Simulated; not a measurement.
# VF6Cs2Tl, PBE: a self-consistent calculation at fixed positions

Program: an electronic-structure code (development build), plane waves with its own PAW datasets. The cell is strained, with displaced atoms. It was generated, and needn't be a real material.

## Input

Lengths are in Å, energies in eV and positions fractional. Keys for the starting density, mixing and convergence are left out.

```yaml
crystal:
  lattice:
    - [0.035468, 4.632188, 4.653824]
    - [4.710624, 0.006824, 4.682468]
    - [4.699467, 4.649675, 0.01798]
  atoms:
    - { symbol: V, position: [0.000796, 0.996488, 0.003681] }
    - { symbol: F, position: [0.795948, 0.196248, 0.197384] }
    - { symbol: F, position: [0.21986, 0.799305, 0.214214] }
    - { symbol: F, position: [0.21152, 0.783375, 0.791648] }
    - { symbol: F, position: [0.792952, 0.209863, 0.770547] }
    - { symbol: F, position: [0.209188, 0.223778, 0.788144] }
    - { symbol: F, position: [0.781255, 0.807047, 0.191358] }
    - { symbol: Cs, position: [0.234922, 0.260602, 0.245073] }
    - { symbol: Cs, position: [0.740567, 0.736576, 0.760344] }
    - { symbol: Tl, position: [0.489481, 0.510707, 0.487511] }
kpoints:
  mp_grid: { grid: [4, 4, 4], shift: [0.5, 0.5, 0.0] }
magnetization:
  spin_polarized: false
scf:
  occupations: { method: fermi_dirac }
  lower_state_search: "off"
hamiltonian:
  pseudopotentials: { kind: paw }
  xc: pbe
basis:
  ecutwfc: 420
```

## Result

- Free energy: -30557.3736 eV per cell, -3055.7374 eV per atom (its zero depends on the PAW datasets)
- Energy extrapolated to zero smearing: -30557.1851 eV per cell
- Valence electrons: 86
- k-points at the start of the run: 32
- Spin: not polarised

Electrons near each atom are the smooth valence density's integral over a sphere (radii in Å: V 1.40, F 0.96, Cs 1.40, Tl 1.40). The spheres may overlap, only waves up to 11 Å⁻¹ are summed, and the values aren't ionic charges.

| Atom | Electrons |
|---|---|
| V 1 | 12.85 |
| F 2 | 6.73 |
| F 3 | 6.70 |
| F 4 | 6.69 |
| F 5 | 6.68 |
| F 6 | 6.68 |
| F 7 | 6.71 |
| Cs 8 | 6.69 |
| Cs 9 | 6.69 |
| Tl 10 | 11.15 |

Long-wave Fourier components of the smooth valence density, as its integral over the cell times exp(-iG·r), in electrons:

| h k l | d, Å | Re | Im |
|---|---|---|---|
| 1 1 1 | 5.405 | 8.68 | -0.56 |
| 0 1 0 | 5.395 | 10.2 | 0.68 |
| 0 0 1 | 5.378 | 11.3 | -0.50 |
| 1 0 0 | 5.351 | 10.2 | -0.82 |
| 0 1 1 | 4.687 | 24.0 | -1.03 |
| 1 1 0 | 4.659 | 23.4 | -0.40 |
| 1 0 1 | 4.638 | 22.7 | 1.70 |
| 1 2 1 | 3.321 | 15.0 | -0.10 |
| 1 1 2 | 3.305 | 14.3 | 0.68 |
| 0 1 -1 | 3.291 | 14.8 | 2.18 |
| 1 -1 0 | 3.288 | 14.8 | 3.68 |
| 1 0 -1 | 3.288 | 15.1 | 0.59 |
| 2 1 1 | 3.283 | 13.3 | 2.97 |
| 1 2 2 | 2.833 | -5.17 | -2.14 |

This state isn't known to be the ground state.
